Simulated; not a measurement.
# Zr2Si2FMg, PBE: a self-consistent calculation at fixed positions

Program: an electronic-structure code (development build), plane waves with its own PAW datasets. The cell is a crystal's, with a point defect. It was generated, and needn't be a real material.

## Input

Lengths are in Å, energies in eV and positions fractional. Keys for the starting density, mixing and convergence are left out.

```yaml
crystal:
  lattice:
    - [-3.052393, 5.938678, 3.103076]
    - [2.929721, -0.018093, 3.01659]
    - [2.820649, 2.807977, 0.090979]
  atoms:
    - { symbol: Zr, position: [0.981977, 0.97924, 0.976226] }
    - { symbol: Zr, position: [0.49001, 0.471995, 0.015929] }
    - { symbol: Si, position: [0.12467, 0.448444, 0.237872] }
    - { symbol: Si, position: [0.58408, 0.856131, 0.300856] }
    - { symbol: F, position: [0.22798, 0.681443, 0.556296] }
    - { symbol: Mg, position: [0.784874, 0.205717, 0.515432] }
kpoints:
  mp_grid: { grid: [3, 5, 6], shift: [0.0, 0.0, 0.5] }
magnetization:
  spin_polarized: false
scf:
  occupations: { method: fermi_dirac }
  lower_state_search: "off"
hamiltonian:
  pseudopotentials: { kind: paw }
  xc: pbe
basis:
  ecutwfc: 420
```

## Result

- Free energy: -12367.0514 eV per cell, -2061.1752 eV per atom (its zero depends on the PAW datasets)
- Energy extrapolated to zero smearing: -12366.9904 eV per cell
- Valence electrons: 49
- k-points at the start of the run: 45
- Spin: not polarised

Electrons near each atom are the smooth valence density's integral over a sphere (radii in Å: Zr 1.40, Si 1.40, F 0.96, Mg 1.40). The spheres may overlap, only waves up to 11 Å⁻¹ are summed, and the values aren't ionic charges.

| Atom | Electrons |
|---|---|
| Zr 1 | 10.42 |
| Zr 2 | 10.36 |
| Si 3 | 3.88 |
| Si 4 | 3.92 |
| F 5 | 6.64 |
| Mg 6 | 9.49 |

Long-wave Fourier components of the smooth valence density, as its integral over the cell times exp(-iG·r), in electrons:

| h k l | d, Å | Re | Im |
|---|---|---|---|
| 1 0 0 | 6.964 | 2.38 | 2.28 |
| 0 1 0 | 3.576 | -0.77 | -1.52 |
| 2 0 0 | 3.482 | 2.17 | 1.07 |
| 0 1 1 | 3.482 | -0.90 | 3.29 |
| 1 -1 0 | 3.415 | 0.49 | 7.23 |
| 1 0 1 | 3.394 | -1.26 | 0.31 |
| 1 1 1 | 3.382 | 0.44 | 5.64 |
| 0 0 1 | 3.246 | -0.19 | 0.26 |
| 1 1 0 | 2.990 | 21.0 | 6.20 |
| 1 -1 -1 | 2.902 | 21.1 | -4.35 |
| 2 0 1 | 2.887 | 20.1 | -2.01 |
| 2 1 1 | 2.735 | -3.60 | -0.57 |
| 2 -1 0 | 2.726 | -3.88 | 0.74 |
| 1 0 -1 | 2.633 | -2.67 | -3.28 |

This state isn't known to be the ground state.
